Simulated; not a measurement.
# NdSi2Pt2, revPBE: a self-consistent calculation at fixed positions

Program: an electronic-structure code (development build), plane waves with its own PAW datasets. The cell is a known structure type with other elements put in, at an estimated volume. It was generated, and needn't be a real material.

## Input

Lengths are in Å, energies in eV and positions fractional. Keys for the starting density, mixing and convergence are left out.

```yaml
crystal:
  lattice:
    - [0.0, 4.177523, 0.0]
    - [4.177523, 0.0, 0.0]
    - [2.088762, 2.088762, -4.951456]
  atoms:
    - { symbol: Nd, position: [0.0, 0.0, 0.0] }
    - { symbol: Si, position: [0.375, 0.375, 0.25] }
    - { symbol: Si, position: [0.625, 0.625, 0.75] }
    - { symbol: Pt, position: [0.75, 0.25, 0.5] }
    - { symbol: Pt, position: [0.25, 0.75, 0.5] }
kpoints:
  mp_grid: { grid: [5, 5, 4], shift: [0.0, 0.0, 0.0] }
magnetization:
  spin_polarized: false
scf:
  occupations: { method: fermi_dirac, width: 0.1409 }
  lower_state_search: "off"
hamiltonian:
  pseudopotentials: { kind: paw }
  xc: revpbe
basis:
  ecutwfc: 420
```

## Result

- Free energy: -33683.4704 eV per cell, -6736.6941 eV per atom (its zero depends on the PAW datasets)
- Energy extrapolated to zero smearing: -33682.9659 eV per cell
- Valence electrons: 58
- k-points at the start of the run: 33
- Spin: not polarised

Electrons near each atom are the smooth valence density's integral over a sphere (radii in Å: Nd 1.40, Si 1.40, Pt 1.40). The spheres may overlap, only waves up to 11 Å⁻¹ are summed, and the values aren't ionic charges.

| Atom | Electrons |
|---|---|
| Nd 1 | 11.55 |
| Si 2 | 3.86 |
| Si 3 | 3.86 |
| Pt 4 | 17.29 |
| Pt 5 | 17.29 |

Long-wave Fourier components of the smooth valence density, as its integral over the cell times exp(-iG·r), in electrons:

| h k l | d, Å | Re | Im |
|---|---|---|---|
| 0 0 1 | 4.952 | -19.3 | 0.00 |
| 0 1 1 | 3.849 | 5.90 | 0.00 |
| 1 0 1 | 3.849 | 5.90 | 0.00 |
| 0 1 0 | 3.849 | 5.90 | 0.00 |
| 1 0 0 | 3.849 | 5.90 | 0.00 |
| 1 1 1 | 2.954 | -13.1 | 0.00 |
| 1 -1 0 | 2.954 | -13.1 | 0.00 |
| 0 1 2 | 2.590 | 6.15 | 0.00 |
| 1 0 2 | 2.590 | 6.15 | 0.00 |
| 0 1 -1 | 2.590 | 6.15 | 0.00 |
| 1 0 -1 | 2.590 | 6.15 | 0.00 |
| 1 1 2 | 2.537 | 23.2 | 0.00 |
| 1 -1 1 | 2.537 | 23.2 | 0.00 |
| 1 -1 -1 | 2.537 | 23.2 | 0.00 |

This state isn't known to be the ground state.
